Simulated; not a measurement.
# ReAg2Cl6, a composed functional: a self-consistent calculation at fixed positions

Program: an electronic-structure code (development build), plane waves with its own PAW datasets. The cell is a slab in vacuum. It was generated, and needn't be a real material.

## Input

Lengths are in Å, energies in eV and positions fractional. Keys for the starting density, mixing and convergence are left out.

```yaml
crystal:
  lattice:
    - [6.693304, 0.0, 0.0]
    - [3.302112, 5.771837, 0.0]
    - [0.0, 0.0, 20.74998527]
  atoms:
    - { symbol: Re, position: [0.299565, 0.366036, 0.50468733] }
    - { symbol: Ag, position: [0.951016, 0.063587, 0.56422501] }
    - { symbol: Ag, position: [0.668083, 0.63114, 0.42911834] }
    - { symbol: Cl, position: [0.136877, 0.156759, 0.46285184] }
    - { symbol: Cl, position: [0.572702, 0.056973, 0.55627046] }
    - { symbol: Cl, position: [0.582718, 0.200734, 0.40963885] }
    - { symbol: Cl, position: [0.5199, 0.557491, 0.53250302] }
    - { symbol: Cl, position: [0.047487, 0.66892, 0.43846777] }
    - { symbol: Cl, position: [0.047614, 0.493838, 0.59036116] }
kpoints:
  mp_grid: { grid: [3, 3, 1], shift: [0.0, 0.0, 0.0] }
magnetization:
  spin_polarized: false
scf:
  occupations: { method: fermi_dirac }
  lower_state_search: "off"
hamiltonian:
  pseudopotentials: { kind: paw }
  xc: { exchange: r2scan, correlation: pbesol }
efield:
  axis: 3
  dipole_correction: true
  amplitude: -0.131
basis:
  ecutwfc: 500
```

## Result

- Free energy: -32642.1619 eV per cell, -3626.9069 eV per atom (its zero depends on the PAW datasets)
- Energy extrapolated to zero smearing: -32642.0285 eV per cell
- Valence electrons: 95
- k-points at the start of the run: 5
- Spin: not polarised

Electrons near each atom are the smooth valence density's integral over a sphere (radii in Å: Re 1.40, Ag 1.40, Cl 1.28). The spheres may overlap, only waves up to 11 Å⁻¹ are summed, and the values aren't ionic charges.

| Atom | Electrons |
|---|---|
| Re 1 | 13.63 |
| Ag 2 | 17.79 |
| Ag 3 | 17.79 |
| Cl 4 | 6.29 |
| Cl 5 | 6.36 |
| Cl 6 | 6.19 |
| Cl 7 | 6.27 |
| Cl 8 | 6.28 |
| Cl 9 | 6.27 |

Long-wave Fourier components of the smooth valence density, as its integral over the cell times exp(-iG·r), in electrons:

| h k l | d, Å | Re | Im |
|---|---|---|---|
| 0 0 1 | 20.750 | -87.0 | -0.69 |
| 0 0 2 | 10.375 | 65.5 | 0.86 |
| 0 0 3 | 6.917 | -36.8 | -0.21 |
| 1 0 0 | 5.810 | 2.70 | 6.21 |
| 0 1 0 | 5.772 | -7.88 | -9.11 |
| 1 1 0 | 5.771 | -0.72 | 2.10 |
| 1 0 1 | 5.595 | 2.25 | 5.00 |
| 1 0 -1 | 5.595 | -6.46 | -13.7 |
| 0 1 1 | 5.561 | 13.5 | 16.4 |
| 0 1 -1 | 5.561 | 1.17 | 1.27 |
| 1 1 1 | 5.560 | -3.74 | 3.26 |
| 1 1 -1 | 5.560 | 4.77 | -7.25 |
| 0 0 4 | 5.188 | 8.65 | -1.22 |
| 1 0 2 | 5.069 | -6.67 | -16.2 |

This state isn't known to be the ground state.
